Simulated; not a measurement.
# Ga2Al2Ca, r2SCAN: a self-consistent calculation at fixed positions

Program: an electronic-structure code (development build), plane waves with its own PAW datasets. The cell is a crystal's, with a point defect. It was generated, and needn't be a real material.

## Input

Lengths are in Å, energies in eV and positions fractional. Keys for the starting density, mixing and convergence are left out.

```yaml
crystal:
  lattice:
    - [-0.012981, 4.23241, -0.014711]
    - [4.242108, -0.012981, 0.008089]
    - [2.10415, 2.128653, -5.510655]
  atoms:
    - { symbol: Ga, position: [0.386258, 0.388929, 0.225316] }
    - { symbol: Ga, position: [0.622366, 0.623287, 0.767599] }
    - { symbol: Al, position: [0.005258, 0.000533, 0.998371] }
    - { symbol: Ca, position: [0.76417, 0.258353, 0.494484] }
    - { symbol: Al, position: [0.259351, 0.759717, 0.501902] }
kpoints:
  mp_grid: { grid: [5, 5, 3], shift: [0.5, 0.0, 0.0] }
magnetization:
  spin_polarized: false
scf:
  occupations: { method: fermi_dirac, width: 0.027 }
  lower_state_search: "off"
hamiltonian:
  pseudopotentials: { kind: paw }
  xc: r2scan
basis:
  ecutwfc: 500
```

## Result

- Free energy: -10481.8043 eV per cell, -2096.3609 eV per atom (its zero depends on the PAW datasets)
- Energy extrapolated to zero smearing: -10481.8020 eV per cell
- Valence electrons: 42
- k-points at the start of the run: 38
- Spin: not polarised

Electrons near each atom are the smooth valence density's integral over a sphere (radii in Å: Ga 1.40, Al 1.40, Ca 1.40). The spheres may overlap, only waves up to 11 Å⁻¹ are summed, and the values aren't ionic charges.

| Atom | Electrons |
|---|---|
| Ga 1 | 12.24 |
| Ga 2 | 12.24 |
| Al 3 | 1.65 |
| Ca 4 | 8.87 |
| Al 5 | 2.19 |

Long-wave Fourier components of the smooth valence density, as the integral over the cell of the density times exp(-iG·r), in electrons:

| h k l | d, Å | Re | Im |
|---|---|---|---|
| 0 0 1 | 5.507 | -5.13 | -0.18 |
| 0 1 0 | 3.964 | -14.6 | -5.14 |
| 1 0 1 | 3.960 | -15.1 | -5.65 |
| 0 1 1 | 3.954 | -14.7 | 5.98 |
| 1 0 0 | 3.942 | -13.6 | 6.04 |
| 1 -1 0 | 3.005 | 12.6 | 0.41 |
| 1 1 1 | 2.987 | 12.5 | -0.13 |
| 1 0 2 | 2.783 | 9.67 | 5.11 |
| 0 1 -1 | 2.781 | 10.6 | 4.30 |
| 0 1 2 | 2.771 | 9.77 | -4.85 |
| 1 0 -1 | 2.764 | 9.57 | -5.37 |
| 0 0 2 | 2.754 | -10.9 | -0.38 |
| 1 -1 1 | 2.647 | 7.64 | 0.07 |
| 1 -1 -1 | 2.630 | 7.37 | -0.37 |

This state isn't known to be the ground state.
